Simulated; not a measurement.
# IrMn3, HSE06: a self-consistent calculation at fixed positions

Program: an electronic-structure code (development build), plane waves with its own PAW datasets. The cell is a known structure type with other elements put in, at an estimated volume. It was generated, and needn't be a real material.

## Input

Lengths are in Å, energies in eV and positions fractional. Keys for the starting density, mixing and convergence are left out.

```yaml
crystal:
  lattice:
    - [3.936216, 0.0, 0.0]
    - [0.0, 3.936216, 0.0]
    - [0.0, 0.0, 3.936216]
  atoms:
    - { symbol: Ir, position: [0.0, 0.0, 0.0], spin: 1.0 }
    - { symbol: Mn, position: [0.0, 0.5, 0.5], spin: 4.5 }
    - { symbol: Mn, position: [0.5, 0.0, 0.5], spin: 4.5 }
    - { symbol: Mn, position: [0.5, 0.5, 0.0], spin: 4.5 }
kpoints:
  mp_grid: { grid: [3, 3, 3], shift: [0, 0, 0] }
magnetization:
  spin_polarized: true
scf:
  occupations: { method: fermi_dirac }
hamiltonian:
  pseudopotentials: { kind: paw }
  xc: hse06
basis:
  ecutwfc: 420
```

## Result

The hybrid ran on the mesh above. Its free energy and density were then corrected to a 5×5×5 mesh, by adding the change that a PBE run showed between the two meshes.

- Free energy: -23632.2209 eV per cell, -5908.0552 eV per atom (its zero depends on the PAW datasets)
- Valence electrons: 62
- Spin: collinear
- Total spin moment of the cell: about 4.2 μB

Electrons near each atom are the smooth valence density's integral over a sphere (radii in Å: Ir 1.40, Mn 1.40). The spheres may overlap, only waves up to 11 Å⁻¹ are summed, and the values aren't ionic charges. The spin moments are the program's own, from other spheres that don't overlap.

| Atom | Electrons | Spin moment, μB |
|---|---|---|
| Ir 1 | 16.02 | 0.11 |
| Mn 2 | 14.24 | -4.29 |
| Mn 3 | 14.26 | 4.19 |
| Mn 4 | 14.26 | 4.19 |

Long-wave Fourier components of the smooth valence density, as its integral over the cell times exp(-iG·r), in electrons:

| h k l | d, Å | Re | Im |
|---|---|---|---|
| 0 0 1 | 3.936 | 0.59 | 0.00 |
| 0 1 0 | 3.936 | 0.59 | 0.00 |
| 1 0 0 | 3.936 | 0.54 | 0.00 |
| 0 1 1 | 2.783 | -0.67 | 0.00 |
| 0 1 -1 | 2.783 | -0.67 | 0.00 |
| 1 0 1 | 2.783 | -0.64 | 0.00 |
| 1 0 -1 | 2.783 | -0.64 | 0.00 |
| 1 1 0 | 2.783 | -0.64 | 0.00 |
| 1 -1 0 | 2.783 | -0.64 | 0.00 |
| 1 1 1 | 2.273 | 32.2 | 0.00 |
| 1 1 -1 | 2.273 | 32.2 | 0.00 |
| 1 -1 1 | 2.273 | 32.2 | 0.00 |
| 1 -1 -1 | 2.273 | 32.2 | 0.00 |
| 0 0 2 | 1.968 | 27.6 | 0.00 |

This state isn't known to be the ground state.
